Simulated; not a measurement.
# Mg4Li4N4, a composed functional: a self-consistent calculation at fixed positions

Program: an electronic-structure code (development build), plane waves with its own PAW datasets. The cell is a slab in vacuum. It was generated, and needn't be a real material.

## Input

Lengths are in Å, energies in eV and positions fractional. Keys for the starting density, mixing and convergence are left out.

```yaml
crystal:
  lattice:
    - [5.129399, 0.0, 0.0]
    - [0.205999, -7.120661, 0.0]
    - [0.0, 0.0, 15.773177]
  atoms:
    - { symbol: Mg, position: [0.982814, 0.139833, 0.054993] }
    - { symbol: Mg, position: [0.481535, 0.349915, 0.164439] }
    - { symbol: Mg, position: [0.52465, 0.646557, 0.055317] }
    - { symbol: Mg, position: [0.024813, 0.857859, 0.167155] }
    - { symbol: Li, position: [0.464735, 0.092262, 0.056958] }
    - { symbol: Li, position: [0.973412, 0.405395, 0.165481] }
    - { symbol: Li, position: [0.030932, 0.592004, 0.054092] }
    - { symbol: Li, position: [0.538697, 0.906247, 0.164085] }
    - { symbol: "N", position: [0.739298, 0.379547, 0.056507] }
    - { symbol: "N", position: [0.245614, 0.125825, 0.161791] }
    - { symbol: "N", position: [0.770397, 0.87757, 0.055404] }
    - { symbol: "N", position: [0.266998, 0.625832, 0.165014] }
kpoints:
  mp_grid: { grid: [4, 3, 1], shift: [0.0, 0.0, 0.0] }
magnetization:
  spin_polarized: false
scf:
  occupations: { method: gaussian, width: 0.0175 }
  lower_state_search: "off"
hamiltonian:
  pseudopotentials: { kind: paw }
  xc: { exchange: pbe, correlation: vwn5 }
basis:
  ecutwfc: 420
```

## Result

- Free energy: -10139.8377 eV per cell, -844.9865 eV per atom (its zero depends on the PAW datasets)
- Energy extrapolated to zero smearing: -10139.8377 eV per cell
- Valence electrons: 72
- k-points at the start of the run: 7
- Spin: not polarised

Electrons near each atom are the smooth valence density's integral over a sphere (radii in Å: Mg 1.40, Li 1.40, N 1.02). The spheres may overlap, only waves up to 11 Å⁻¹ are summed, and the values aren't ionic charges.

| Atom | Electrons |
|---|---|
| Mg 1 | 9.27 |
| Mg 2 | 9.30 |
| Mg 3 | 9.25 |
| Mg 4 | 9.26 |
| Li 5 | 3.13 |
| Li 6 | 2.99 |
| Li 7 | 2.99 |
| Li 8 | 3.06 |
| N 9 | 4.75 |
| N 10 | 4.78 |
| N 11 | 4.75 |
| N 12 | 4.74 |

Long-wave Fourier components of the smooth valence density, as its integral over the cell times exp(-iG·r), in electrons:

| h k l | d, Å | Re | Im |
|---|---|---|---|
| 0 0 1 | 15.773 | 51.4 | -42.6 |
| 0 0 2 | 7.887 | 9.68 | -51.4 |
| 0 1 0 | 7.121 | 0.60 | 0.00 |
| 0 1 1 | 6.490 | 0.33 | -0.42 |
| 0 1 -1 | 6.490 | 0.49 | 0.35 |
| 0 1 2 | 5.285 | -0.27 | -0.40 |
| 0 1 -2 | 5.285 | 0.30 | 0.51 |
| 0 0 3 | 5.258 | -15.8 | -28.5 |
| 1 0 0 | 5.127 | -0.04 | -0.11 |
| 1 0 1 | 4.876 | -5.81 | 4.88 |
| 1 0 -1 | 4.876 | 5.86 | 4.49 |
| 1 0 2 | 4.299 | -2.34 | 13.4 |
| 1 0 -2 | 4.299 | 2.85 | 12.7 |
| 0 1 3 | 4.230 | -0.55 | 0.24 |

This state isn't known to be the ground state.
